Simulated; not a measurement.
# Pr4Sn2Zn10, RPBE: a self-consistent calculation at fixed positions

Program: an electronic-structure code (development build), plane waves with its own PAW datasets. The cell is a known structure type with other elements put in, at an estimated volume. It was generated, and needn't be a real material.

## Input

Lengths are in Å, energies in eV and positions fractional. Keys for the starting density, mixing and convergence are left out.

```yaml
crystal:
  lattice:
    - [4.432289, 0.0, 0.0]
    - [2.216145, -8.257666, 0.0]
    - [0.0, 0.0, -9.059998]
  atoms:
    - { symbol: Pr, position: [0.79629, 0.40742, 0.75] }
    - { symbol: Pr, position: [0.20371, 0.59258, 0.25] }
    - { symbol: Pr, position: [0.0, 0.0, 0.0] }
    - { symbol: Pr, position: [0.0, 0.0, 0.5] }
    - { symbol: Sn, position: [0.44644, 0.10712, 0.75] }
    - { symbol: Sn, position: [0.55356, 0.89288, 0.25] }
    - { symbol: Zn, position: [0.18528, 0.62944, 0.89095] }
    - { symbol: Zn, position: [0.81472, 0.37056, 0.39095] }
    - { symbol: Zn, position: [0.81472, 0.37056, 0.10905] }
    - { symbol: Zn, position: [0.18528, 0.62944, 0.60905] }
    - { symbol: Zn, position: [0.34219, 0.31562, 0.984] }
    - { symbol: Zn, position: [0.65781, 0.68438, 0.484] }
    - { symbol: Zn, position: [0.65781, 0.68438, 0.016] }
    - { symbol: Zn, position: [0.34219, 0.31562, 0.516] }
    - { symbol: Zn, position: [0.60777, 0.78446, 0.75] }
    - { symbol: Zn, position: [0.39223, 0.21554, 0.25] }
kpoints:
  mp_grid: { grid: [4, 2, 2], shift: [0.5, 0.0, 0.0] }
magnetization:
  spin_polarized: false
scf:
  occupations: { method: fermi_dirac }
  lower_state_search: "off"
hamiltonian:
  pseudopotentials: { kind: paw }
  xc: rpbe
basis:
  ecutwfc: 420
```

## Result

- Free energy: -73092.3571 eV per cell, -4568.2723 eV per atom (its zero depends on the PAW datasets)
- Energy extrapolated to zero smearing: -73091.4164 eV per cell
- Valence electrons: 200
- k-points at the start of the run: 8
- Spin: not polarised

Electrons near each atom are the smooth valence density's integral over a sphere (radii in Å: Pr 1.40, Sn 1.40, Zn 1.40). The spheres may overlap, only waves up to 11 Å⁻¹ are summed, and the values aren't ionic charges.

| Atom | Electrons |
|---|---|
| Pr 1 | 10.48 |
| Pr 2 | 10.48 |
| Pr 3 | 10.38 |
| Pr 4 | 10.38 |
| Sn 5 | 12.42 |
| Sn 6 | 12.42 |
| Zn 7 | 11.39 |
| Zn 8 | 11.39 |
| Zn 9 | 11.39 |
| Zn 10 | 11.39 |
| Zn 11 | 11.42 |
| Zn 12 | 11.42 |
| Zn 13 | 11.42 |
| Zn 14 | 11.42 |
| Zn 15 | 11.28 |
| Zn 16 | 11.28 |

Long-wave Fourier components of the smooth valence density, as its integral over the cell times exp(-iG·r), in electrons:

| h k l | d, Å | Re | Im |
|---|---|---|---|
| 0 1 0 | 8.258 | -20.7 | 0.00 |
| 0 1 1 | 6.103 | -10.8 | 0.00 |
| 0 1 -1 | 6.103 | 10.8 | 0.00 |
| 0 0 2 | 4.530 | 5.81 | 0.00 |
| 1 0 0 | 4.281 | -19.9 | 0.00 |
| 1 1 0 | 4.281 | -19.9 | 0.00 |
| 0 2 0 | 4.129 | -19.6 | 0.00 |
| 0 1 2 | 3.972 | -11.9 | 0.00 |
| 0 1 -2 | 3.972 | -11.9 | 0.00 |
| 1 0 1 | 3.870 | 5.54 | 0.00 |
| 1 0 -1 | 3.870 | -5.54 | 0.00 |
| 1 1 1 | 3.870 | -5.54 | 0.00 |
| 1 1 -1 | 3.870 | 5.54 | 0.00 |
| 0 2 1 | 3.757 | 18.7 | 0.00 |

This state isn't known to be the ground state.
